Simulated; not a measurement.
# Se8Pd2P2, PBE: a self-consistent calculation at fixed positions

Program: an electronic-structure code (development build), plane waves with its own PAW datasets. The cell is disordered. It was generated, and needn't be a real material.

## Input

Lengths are in Å, energies in eV and positions fractional. Keys for the starting density, mixing and convergence are left out.

```yaml
crystal:
  lattice:
    - [7.907085, 0.159079, -0.165994]
    - [0.173633, 7.211338, -0.604137]
    - [-1.945428, -0.011528, 7.152474]
  atoms:
    - { symbol: Se, position: [0.678667, 0.074036, 0.50951] }
    - { symbol: Se, position: [0.485803, 0.753617, 0.187848] }
    - { symbol: Se, position: [0.897098, 0.059945, 0.949336] }
    - { symbol: Se, position: [0.457124, 0.416813, 0.650285] }
    - { symbol: Se, position: [0.177195, 0.520232, 0.254175] }
    - { symbol: Se, position: [0.09528, 0.256811, 0.698397] }
    - { symbol: Pd, position: [0.468193, 0.23892, 0.061341] }
    - { symbol: Pd, position: [0.2338, 0.070076, 0.346365] }
    - { symbol: Se, position: [0.854086, 0.576803, 0.820614] }
    - { symbol: Se, position: [0.523726, 0.85427, 0.787515] }
    - { symbol: P, position: [0.142763, 0.7033, 0.644366] }
    - { symbol: P, position: [0.885421, 0.819626, 0.27714] }
kpoints:
  mp_grid: { grid: [3, 3, 3], shift: [0.5, 0.5, 0.0] }
magnetization:
  spin_polarized: false
scf:
  occupations: { method: fermi_dirac }
  lower_state_search: "off"
hamiltonian:
  pseudopotentials: { kind: paw }
  xc: pbe
basis:
  ecutwfc: 420
```

## Result

- Free energy: -59195.9470 eV per cell, -4932.9956 eV per atom (its zero depends on the PAW datasets)
- Energy extrapolated to zero smearing: -59195.6887 eV per cell
- Valence electrons: 174
- k-points at the start of the run: 14
- Spin: not polarised

Electrons near each atom are the smooth valence density's integral over a sphere (radii in Å: Se 1.40, Pd 1.40, P 1.39). The spheres may overlap, only waves up to 11 Å⁻¹ are summed, and the values aren't ionic charges.

| Atom | Electrons |
|---|---|
| Se 1 | 14.50 |
| Se 2 | 14.49 |
| Se 3 | 14.50 |
| Se 4 | 14.48 |
| Se 5 | 14.50 |
| Se 6 | 14.48 |
| Pd 7 | 16.73 |
| Pd 8 | 16.74 |
| Se 9 | 14.48 |
| Se 10 | 14.48 |
| P 11 | 3.67 |
| P 12 | 3.71 |

Long-wave Fourier components of the smooth valence density, as its integral over the cell times exp(-iG·r), in electrons:

| h k l | d, Å | Re | Im |
|---|---|---|---|
| 1 0 0 | 7.586 | -19.4 | -11.0 |
| 0 1 0 | 7.209 | 11.8 | -14.9 |
| 0 0 1 | 7.088 | 3.67 | 10.0 |
| 1 0 -1 | 6.101 | 27.4 | 5.00 |
| 1 1 0 | 5.283 | -19.3 | 6.57 |
| 0 1 -1 | 5.266 | -10.3 | 16.2 |
| 1 -1 0 | 5.170 | 8.59 | 21.0 |
| 0 1 1 | 4.866 | 5.63 | -1.53 |
| 1 1 -1 | 4.866 | -9.53 | 1.94 |
| 1 0 1 | 4.579 | -27.7 | 18.9 |
| 1 -1 -1 | 4.473 | 7.42 | -9.64 |
| 1 -1 1 | 3.933 | -1.17 | 4.63 |
| 2 0 -1 | 3.818 | 37.1 | 9.96 |
| 1 1 1 | 3.801 | 9.15 | -7.47 |

This state isn't known to be the ground state.
